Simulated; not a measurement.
# Co5La, HSE06: a self-consistent calculation at fixed positions

Program: an electronic-structure code (development build), plane waves with its own PAW datasets. The cell is a known structure type with other elements put in, at an estimated volume. It was generated, and needn't be a real material.

## Input

Lengths are in Å, energies in eV and positions fractional. Keys for the starting density, mixing and convergence are left out.

```yaml
crystal:
  lattice:
    - [5.044854, 0.0, 0.0]
    - [-2.522427, 4.368976, 0.0]
    - [0.0, 0.0, 4.133686]
  atoms:
    - { symbol: Co, position: [0.3333, 0.6667, 0.0] }
    - { symbol: Co, position: [0.6666, 0.3333, 0.0] }
    - { symbol: La, position: [0.0, 0.0, 0.0] }
    - { symbol: Co, position: [0.5, 0.0, 0.5] }
    - { symbol: Co, position: [0.5, 0.5, 0.5] }
    - { symbol: Co, position: [0.0, 0.5, 0.5] }
kpoints:
  mp_grid: { grid: [3, 3, 3], shift: [0, 0, 0] }
magnetization:
  spin_polarized: false
scf:
  occupations: { method: fermi_dirac }
hamiltonian:
  pseudopotentials: { kind: paw }
  xc: hse06
basis:
  ecutwfc: 420
```

## Result

The hybrid ran on the mesh above. Its free energy and density were then corrected to a 4×4×4 mesh, by adding the change that a PBE run showed between the two meshes.

- Free energy: -31869.2591 eV per cell, -5311.5432 eV per atom (its zero depends on the PAW datasets)
- Valence electrons: 96
- k-points at the start of the run: 8
- Spin: not polarised

Electrons near each atom are the smooth valence density's integral over a sphere (radii in Å: Co 1.39, La 1.40). The spheres may overlap, only waves up to 11 Å⁻¹ are summed, and the values aren't ionic charges.

| Atom | Electrons |
|---|---|
| Co 1 | 16.78 |
| Co 2 | 16.78 |
| La 3 | 8.31 |
| Co 4 | 16.80 |
| Co 5 | 16.80 |
| Co 6 | 16.80 |

Long-wave Fourier components of the smooth valence density, as its integral over the cell times exp(-iG·r), in electrons:

| h k l | d, Å | Re | Im |
|---|---|---|---|
| 0 1 0 | 4.369 | -22.8 | 0.00 |
| 1 0 0 | 4.369 | -22.8 | 0.00 |
| 1 -1 0 | 4.369 | -22.8 | 0.00 |
| 0 0 1 | 4.134 | -8.14 | 0.00 |
| 0 1 1 | 3.003 | 3.95 | 0.00 |
| 0 1 -1 | 3.003 | 3.95 | 0.00 |
| 1 0 1 | 3.003 | 3.95 | 0.00 |
| 1 0 -1 | 3.003 | 3.95 | 0.00 |
| 1 -1 1 | 3.003 | 3.95 | 0.00 |
| 1 -1 -1 | 3.003 | 3.95 | 0.00 |
| 1 1 0 | 2.522 | 14.1 | 0.01 |
| 1 -2 0 | 2.522 | 14.1 | 0.01 |
| 2 -1 0 | 2.522 | 14.1 | 0.01 |
| 0 2 0 | 2.184 | 22.5 | 0.00 |

This state isn't known to be the ground state.
